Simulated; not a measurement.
# Zr, B3LYP5: a self-consistent calculation at fixed positions

Program: an electronic-structure code (development build), plane waves with its own PAW datasets. The system is an isolated atom, molecule or cluster in a periodic box.

## Input

Lengths are in Å, energies in eV and positions fractional. Keys for the starting density, mixing and convergence are left out.

```yaml
crystal:
  lattice:
    - [11.182948, 0.0, 0.0]
    - [0.0, 11.13269, 0.0]
    - [0.0, 0.0, 10.956605]
  atoms:
    - { symbol: Zr, position: [0.5, 0.5, 0.5], spin: 2.0 }
kpoints:
  mp_grid: { grid: [1, 1, 1], shift: [0, 0, 0] }
magnetization:
  spin_polarized: true
scf:
  occupations: { method: gaussian, width: 0.1071 }
hamiltonian:
  pseudopotentials: { kind: paw }
  xc: b3lyp5
basis:
  ecutwfc: 420
```

## Result

- Free energy: -4185.9222 eV per cell, -4185.9222 eV per atom (its zero depends on the PAW datasets)
- Valence electrons: 12
- k-points at the start of the run: 1
- Spin: collinear
- Total spin moment of the cell: about 2.0 μB

Electrons near each atom are the smooth valence density's integral over a sphere (radii in Å: Zr 1.40). The spheres may overlap, only waves up to 11 Å⁻¹ are summed, and the values aren't ionic charges. The spin moments are the program's own, from other spheres that don't overlap.

| Atom | Electrons | Spin moment, μB |
|---|---|---|
| Zr 1 | 9.70 | 2.00 |

Long-wave Fourier components of the smooth valence density, as its integral over the cell times exp(-iG·r), in electrons:

| h k l | d, Å | Re | Im |
|---|---|---|---|
| 1 0 0 | 11.183 | -11.2 | 0.00 |
| 0 1 0 | 11.133 | -11.2 | 0.00 |
| 0 0 1 | 10.957 | -11.1 | 0.00 |
| 1 1 0 | 7.890 | 10.4 | 0.00 |
| 1 -1 0 | 7.890 | 10.4 | 0.00 |
| 1 0 1 | 7.826 | 10.4 | 0.00 |
| 1 0 -1 | 7.826 | 10.4 | 0.00 |
| 0 1 1 | 7.809 | 10.4 | 0.00 |
| 0 1 -1 | 7.809 | 10.4 | 0.00 |
| 1 1 1 | 6.402 | -9.77 | 0.00 |
| 1 1 -1 | 6.402 | -9.77 | 0.00 |
| 1 -1 1 | 6.402 | -9.77 | 0.00 |
| 1 -1 -1 | 6.402 | -9.77 | 0.00 |
| 2 0 0 | 5.591 | 9.29 | 0.00 |

This state isn't known to be the ground state.
